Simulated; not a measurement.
# O4Zr2, PBE: a self-consistent calculation at fixed positions

Program: an electronic-structure code (development build), plane waves with its own PAW datasets. The cell is strained, with displaced atoms. It was generated, and needn't be a real material.

## Input

Lengths are in Å, energies in eV and positions fractional. Keys for the starting density, mixing and convergence are left out.

```yaml
crystal:
  lattice:
    - [3.54782918, 0.02136443, 0.00326243]
    - [0.02136443, 3.59960065, 0.00304935]
    - [0.00470687, 0.00439945, 5.19266948]
  atoms:
    - { symbol: O, position: [0.01196054, 0.49282164, 0.05877434] }
    - { symbol: O, position: [0.99469504, 0.51590177, 0.5611779] }
    - { symbol: O, position: [0.50563431, 0.99057285, 0.45398995] }
    - { symbol: O, position: [0.51089323, 0.01208923, 0.9635836] }
    - { symbol: Zr, position: [0.00428242, 0.0018672, 0.99235892] }
    - { symbol: Zr, position: [0.48700674, 0.51400038, 0.49625871] }
kpoints:
  mp_grid: { grid: [5, 5, 4], shift: [0.5, 0.0, 0.0] }
magnetization:
  spin_polarized: false
scf:
  occupations: { method: fermi_dirac, width: 0.032 }
  lower_state_search: "off"
hamiltonian:
  pseudopotentials: { kind: paw }
  xc: pbe
basis:
  ecutwfc: 420
```

## Result

- Free energy: -10637.8293 eV per cell, -1772.9716 eV per atom (its zero depends on the PAW datasets)
- Energy extrapolated to zero smearing: -10637.8293 eV per cell
- Valence electrons: 48
- k-points at the start of the run: 51
- Spin: not polarised

Electrons near each atom are the smooth valence density's integral over a sphere (radii in Å: O 0.95, Zr 1.40). The spheres may overlap, only waves up to 11 Å⁻¹ are summed, and the values aren't ionic charges.

| Atom | Electrons |
|---|---|
| O 1 | 5.99 |
| O 2 | 6.03 |
| O 3 | 6.04 |
| O 4 | 6.08 |
| Zr 5 | 12.06 |
| Zr 6 | 12.07 |

Long-wave Fourier components of the smooth valence density, as its integral over the cell times exp(-iG·r), in electrons:

| h k l | d, Å | Re | Im |
|---|---|---|---|
| 0 0 1 | 5.193 | 0.12 | -0.03 |
| 0 1 0 | 3.599 | 0.04 | 0.73 |
| 1 0 0 | 3.548 | 0.00 | -0.45 |
| 0 1 1 | 2.961 | 11.7 | -1.68 |
| 0 1 -1 | 2.956 | 11.8 | -1.90 |
| 1 0 1 | 2.932 | 11.3 | 0.77 |
| 1 0 -1 | 2.927 | 11.7 | -0.73 |
| 0 0 2 | 2.596 | 23.6 | -0.82 |
| 1 1 0 | 2.542 | -6.60 | 0.66 |
| 1 -1 0 | 2.512 | -6.61 | 1.03 |
| 1 1 1 | 2.285 | -0.26 | 0.60 |
| 1 1 -1 | 2.281 | 0.14 | 0.08 |
| 1 -1 1 | 2.261 | 0.41 | -0.01 |
| 1 -1 -1 | 2.261 | -0.51 | -0.50 |

This state isn't known to be the ground state.
